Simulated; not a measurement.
# Bi2OsO4Lu, r2SCAN: a self-consistent calculation at fixed positions

Program: an electronic-structure code (development build), plane waves with its own PAW datasets. The cell is a known structure type with other elements put in, at an estimated volume. It was generated, and needn't be a real material.

## Input

Lengths are in Å, energies in eV and positions fractional. Keys for the starting density, mixing and convergence are left out.

```yaml
crystal:
  lattice:
    - [3.65866414, 0.0, 0.0]
    - [0.0, 3.65866414, 0.0]
    - [0.0, 0.0, 9.01981136]
  atoms:
    - { symbol: Bi, position: [0.5, 0.5, 0.7428] }
    - { symbol: Bi, position: [0.5, 0.5, 0.2572] }
    - { symbol: Os, position: [0.0, 0.0, 0.5] }
    - { symbol: O, position: [0.5, 0.0, 0.86] }
    - { symbol: O, position: [0.0, 0.5, 0.86] }
    - { symbol: O, position: [0.5, 0.0, 0.14] }
    - { symbol: O, position: [0.0, 0.5, 0.14] }
    - { symbol: Lu, position: [0.0, 0.0, 0.0] }
kpoints:
  mp_grid: { grid: [5, 5, 2], shift: [0.0, 0.0, 0.5] }
magnetization:
  spin_polarized: false
scf:
  occupations: { method: fermi_dirac }
  lower_state_search: "off"
hamiltonian:
  pseudopotentials: { kind: paw }
  xc: r2scan
basis:
  ecutwfc: 500
```

## Result

- Free energy: -53234.8090 eV per cell, -6654.3511 eV per atom (its zero depends on the PAW datasets)
- Energy extrapolated to zero smearing: -53234.7066 eV per cell
- Valence electrons: 95
- k-points at the start of the run: 6
- Spin: not polarised

Electrons near each atom are the smooth valence density's integral over a sphere (radii in Å: Bi 1.40, Os 1.40, O 0.95, Lu 1.40). The spheres may overlap, only waves up to 11 Å⁻¹ are summed, and the values aren't ionic charges.

| Atom | Electrons |
|---|---|
| Bi 1 | 12.99 |
| Bi 2 | 12.99 |
| Os 3 | 14.36 |
| O 4 | 5.88 |
| O 5 | 5.88 |
| O 6 | 5.88 |
| O 7 | 5.88 |
| Lu 8 | 23.34 |

Long-wave Fourier components of the smooth valence density, as its integral over the cell times exp(-iG·r), in electrons:

| h k l | d, Å | Re | Im |
|---|---|---|---|
| 0 0 1 | 9.020 | 22.3 | 0.00 |
| 0 0 2 | 4.510 | 7.41 | 0.00 |
| 0 1 0 | 3.659 | 11.2 | 0.00 |
| 1 0 0 | 3.659 | 11.2 | 0.00 |
| 0 1 1 | 3.390 | 9.20 | 0.00 |
| 0 1 -1 | 3.390 | 9.20 | 0.00 |
| 1 0 1 | 3.390 | 9.20 | 0.00 |
| 1 0 -1 | 3.390 | 9.20 | 0.00 |
| 0 0 3 | 3.007 | -5.36 | 0.00 |
| 0 1 2 | 2.841 | 40.0 | 0.00 |
| 0 1 -2 | 2.841 | 40.0 | 0.00 |
| 1 0 2 | 2.841 | 40.0 | 0.00 |
| 1 0 -2 | 2.841 | 40.0 | 0.00 |
| 1 1 0 | 2.587 | 20.3 | 0.00 |

This state isn't known to be the ground state.
